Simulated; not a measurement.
# O7Li2K4V2, PBEsol +U: a self-consistent calculation at fixed positions

Program: an electronic-structure code (development build), plane waves with its own PAW datasets. The cell is a crystal's, with a point defect. It was generated, and needn't be a real material.

## Input

Lengths are in Å, energies in eV and positions fractional. Keys for the starting density, mixing and convergence are left out.

```yaml
crystal:
  lattice:
    - [4.268919, 3.935796, -0.009515]
    - [4.240763, -3.905415, 0.001082]
    - [0.03836, 0.010409, -7.627246]
  atoms:
    - { symbol: O, position: [0.901305, 0.909874, 0.163333] }
    - { symbol: O, position: [0.278979, 0.273166, 0.523612] }
    - { symbol: O, position: [0.717697, 0.730714, 0.469734] }
    - { symbol: O, position: [0.206095, 0.569074, 0.834318] }
    - { symbol: O, position: [0.431025, 0.795813, 0.167238] }
    - { symbol: O, position: [0.791871, 0.429824, 0.170925] }
    - { symbol: O, position: [0.566999, 0.20909, 0.824919] }
    - { symbol: Li, position: [0.180685, 0.826425, 0.997106] }
    - { symbol: Li, position: [0.824156, 0.180424, 0.998328] }
    - { symbol: K, position: [0.220544, 0.782089, 0.497198] }
    - { symbol: K, position: [0.784039, 0.221799, 0.49966] }
    - { symbol: V, position: [0.711711, 0.713493, 0.23878], spin: 2.0 }
    - { symbol: V, position: [0.282748, 0.289619, 0.753857], spin: -2.0 }
    - { symbol: K, position: [0.298022, 0.295055, 0.181026] }
    - { symbol: K, position: [0.700275, 0.702557, 0.813404] }
kpoints:
  mp_grid: { grid: [3, 3, 3], shift: [0.0, 0.5, 0.0] }
magnetization:
  spin_polarized: true
scf:
  occupations: { method: fermi_dirac }
hamiltonian:
  pseudopotentials: { kind: paw }
  xc: pbesol
  hubbard:
    projectors: all-electron-ortho-atomic
    sites: [{ species: V, l: d, u_eff: 6.46 }]
total_charge: 2
basis:
  ecutwfc: 420
```

## Result

- Free energy: -16174.8939 eV per cell, -1078.3263 eV per atom (its zero depends on the PAW datasets)
- Energy extrapolated to zero smearing: -16174.7924 eV per cell
- Valence electrons: 108
- k-points at the start of the run: 14
- Spin: collinear
- Total spin moment of the cell: about -0.1 μB

Electrons near each atom are the smooth valence density's integral over a sphere (radii in Å: O 0.95, Li 1.40, K 1.40, V 1.40). The spheres may overlap, only waves up to 11 Å⁻¹ are summed, and the values aren't ionic charges. The spin moments are the program's own, from other spheres that don't overlap.

| Atom | Electrons | Spin moment, μB |
|---|---|---|
| O 1 | 5.64 | 0.10 |
| O 2 | 5.58 | 0.21 |
| O 3 | 5.56 | 0.23 |
| O 4 | 5.62 | 0.18 |
| O 5 | 5.60 | 0.19 |
| O 6 | 5.61 | 0.18 |
| O 7 | 5.60 | 0.20 |
| Li 8 | 3.15 | 0.00 |
| Li 9 | 3.11 | 0.00 |
| K 10 | 7.82 | 0.00 |
| K 11 | 7.82 | 0.00 |
| V 12 | 14.23 | -0.13 |
| V 13 | 13.45 | -0.80 |
| K 14 | 7.81 | 0.00 |
| K 15 | 7.81 | 0.00 |

Long-wave Fourier components of the smooth valence density, as its integral over the cell times exp(-iG·r), in electrons:

| h k l | d, Å | Re | Im |
|---|---|---|---|
| 0 0 1 | 7.627 | -0.39 | -5.24 |
| 1 0 0 | 5.787 | -9.30 | 3.08 |
| 0 1 0 | 5.746 | -8.58 | 2.95 |
| 1 0 1 | 4.624 | 16.0 | -1.99 |
| 1 0 -1 | 4.597 | -19.2 | 5.46 |
| 0 1 1 | 4.594 | 15.4 | -2.33 |
| 0 1 -1 | 4.585 | -19.5 | 6.50 |
| 1 1 0 | 4.255 | -15.7 | 4.41 |
| 1 -1 0 | 3.921 | 19.2 | 0.85 |
| 0 0 2 | 3.814 | -14.0 | -5.16 |
| 1 1 1 | 3.725 | -16.9 | 0.80 |
| 1 1 -1 | 3.706 | 15.6 | 4.13 |
| 1 -1 1 | 3.491 | 0.24 | -4.06 |
| 1 -1 -1 | 3.483 | 0.31 | 4.21 |

This state isn't known to be the ground state.
